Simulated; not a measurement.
# H2Al2Sr, a composed functional: a self-consistent calculation at fixed positions

Program: an electronic-structure code (development build), plane waves with its own PAW datasets. The cell matches entry 1521079 of the Crystallography Open Database, at 0.978 times its volume per atom.

## Input

Lengths are in Å, energies in eV and positions fractional. Keys for the starting density, mixing and convergence are left out.

```yaml
crystal:
  lattice:
    - [2.245942, 3.89008, 0.0]
    - [-2.245942, 3.89008, 0.0]
    - [0.0, 0.0, 4.686535]
  atoms:
    - { symbol: H, position: [0.3333, 0.3334, 0.0976] }
    - { symbol: H, position: [0.6667, 0.6666, 0.9024] }
    - { symbol: Al, position: [0.3333, 0.3334, 0.4589] }
    - { symbol: Al, position: [0.6667, 0.6666, 0.5411] }
    - { symbol: Sr, position: [0.0, 0.0, 0.0] }
kpoints:
  mp_grid: { grid: [3, 3, 3], shift: [0, 0, 0] }
magnetization:
  spin_polarized: false
scf:
  occupations: { method: fermi_dirac }
hamiltonian:
  pseudopotentials: { kind: paw }
  xc:
    exchange: pbe
    correlation: pbe
    exx: { coeff: 0.413, omega: 0.309 }
basis:
  ecutwfc: 420
```

## Result

The hybrid ran on the mesh above. Its free energy and density were then corrected to a 5×5×4 mesh, by adding the change that a PBE run showed between the two meshes.

- Free energy: -4658.1845 eV per cell, -931.6369 eV per atom (its zero depends on the PAW datasets)
- Valence electrons: 18
- k-points at the start of the run: 10
- Spin: not polarised

Electrons near each atom are the smooth valence density's integral over a sphere (radii in Å: H 0.66, Al 1.40, Sr 1.40). The spheres may overlap, only waves up to 11 Å⁻¹ are summed, and the values aren't ionic charges.

| Atom | Electrons |
|---|---|
| H 1 | 0.68 |
| H 2 | 0.68 |
| Al 3 | 2.25 |
| Al 4 | 2.25 |
| Sr 5 | 8.00 |

Long-wave Fourier components of the smooth valence density, as its integral over the cell times exp(-iG·r), in electrons:

| h k l | d, Å | Re | Im |
|---|---|---|---|
| 0 0 1 | 4.686 | 5.13 | 0.00 |
| 0 1 0 | 3.890 | 3.96 | 0.00 |
| 1 0 0 | 3.890 | 3.96 | 0.00 |
| 1 1 0 | 3.890 | 3.96 | 0.00 |
| 0 1 1 | 2.993 | 3.46 | 0.00 |
| 0 1 -1 | 2.993 | 5.47 | 0.00 |
| 1 0 1 | 2.993 | 3.46 | 0.00 |
| 1 0 -1 | 2.993 | 5.47 | 0.00 |
| 1 1 1 | 2.993 | 5.47 | 0.00 |
| 1 1 -1 | 2.993 | 3.46 | 0.00 |
| 0 0 2 | 2.343 | 3.91 | 0.00 |
| 1 2 0 | 2.246 | 3.91 | 0.00 |
| 1 -1 0 | 2.246 | 3.91 | 0.00 |
| 2 1 0 | 2.246 | 3.91 | 0.00 |

This state isn't known to be the ground state.
